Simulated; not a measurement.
# BC2H6Cl, a composed functional: a self-consistent calculation at fixed positions

Program: an electronic-structure code (development build), plane waves with its own PAW datasets. The system is an isolated atom, molecule or cluster in a periodic box.

## Input

Lengths are in Å, energies in eV and positions fractional. Keys for the starting density, mixing and convergence are left out.

```yaml
crystal:
  lattice:
    - [14.175446, 0.0, 0.0]
    - [0.0, 14.029214, 0.0]
    - [0.0, 0.0, 15.237478]
  atoms:
    - { symbol: B, position: [0.505798463, 0.485350836, 0.413665145] }
    - { symbol: C, position: [0.536559786, 0.448790455, 0.51664526] }
    - { symbol: C, position: [0.506738255, 0.53774246, 0.579095366] }
    - { symbol: H, position: [0.569160633, 0.493549102, 0.362893212] }
    - { symbol: H, position: [0.432014398, 0.49789759, 0.398617961] }
    - { symbol: H, position: [0.609918619, 0.446859805, 0.520486786] }
    - { symbol: H, position: [0.499897015, 0.39414735, 0.535289162] }
    - { symbol: Cl, position: [0.390081381, 0.533874888, 0.600374679] }
    - { symbol: H, position: [0.551168927, 0.521717235, 0.637106788] }
    - { symbol: H, position: [0.536222777, 0.60585265, 0.547540646] }
kpoints:
  mp_grid: { grid: [1, 1, 1], shift: [0, 0, 0] }
magnetization:
  spin_polarized: false
scf:
  occupations: { method: fermi_dirac, width: 0.0733 }
hamiltonian:
  pseudopotentials: { kind: paw }
  xc: { preset: r2scan0, exx: 0.071 }
basis:
  ecutwfc: 500
```

## Result

- Free energy: -1838.4788 eV per cell, -183.8479 eV per atom (its zero depends on the PAW datasets)
- Valence electrons: 24
- k-points at the start of the run: 1
- Spin: not polarised

Electrons near each atom are the smooth valence density's integral over a sphere (radii in Å: B 1.15, C 1.06, H 0.66, Cl 1.28). The spheres may overlap, only waves up to 11 Å⁻¹ are summed, and the values aren't ionic charges.

| Atom | Electrons |
|---|---|
| B 1 | 3.22 |
| C 2 | 4.61 |
| C 3 | 4.45 |
| H 4 | 0.80 |
| H 5 | 0.90 |
| H 6 | 0.95 |
| H 7 | 1.04 |
| Cl 8 | 6.47 |
| H 9 | 0.86 |
| H 10 | 0.82 |

Long-wave Fourier components of the smooth valence density, as its integral over the cell times exp(-iG·r), in electrons:

| h k l | d, Å | Re | Im |
|---|---|---|---|
| 0 0 1 | 15.238 | -20.2 | 4.84 |
| 1 0 0 | 14.175 | -21.2 | -2.12 |
| 0 1 0 | 14.029 | -22.4 | 0.61 |
| 1 0 1 | 10.379 | 20.1 | -2.42 |
| 1 0 -1 | 10.379 | 15.8 | 5.28 |
| 0 1 1 | 10.321 | 17.4 | -4.61 |
| 0 1 -1 | 10.321 | 20.2 | 4.21 |
| 1 1 0 | 9.972 | 21.0 | 1.70 |
| 1 -1 0 | 9.972 | 18.6 | 2.40 |
| 1 1 1 | 8.344 | -18.6 | 2.58 |
| 1 1 -1 | 8.344 | -16.9 | -5.35 |
| 1 -1 1 | 8.344 | -18.9 | 1.60 |
| 1 -1 -1 | 8.344 | -12.5 | -4.44 |
| 0 0 2 | 7.619 | 11.2 | -7.74 |

This state isn't known to be the ground state.
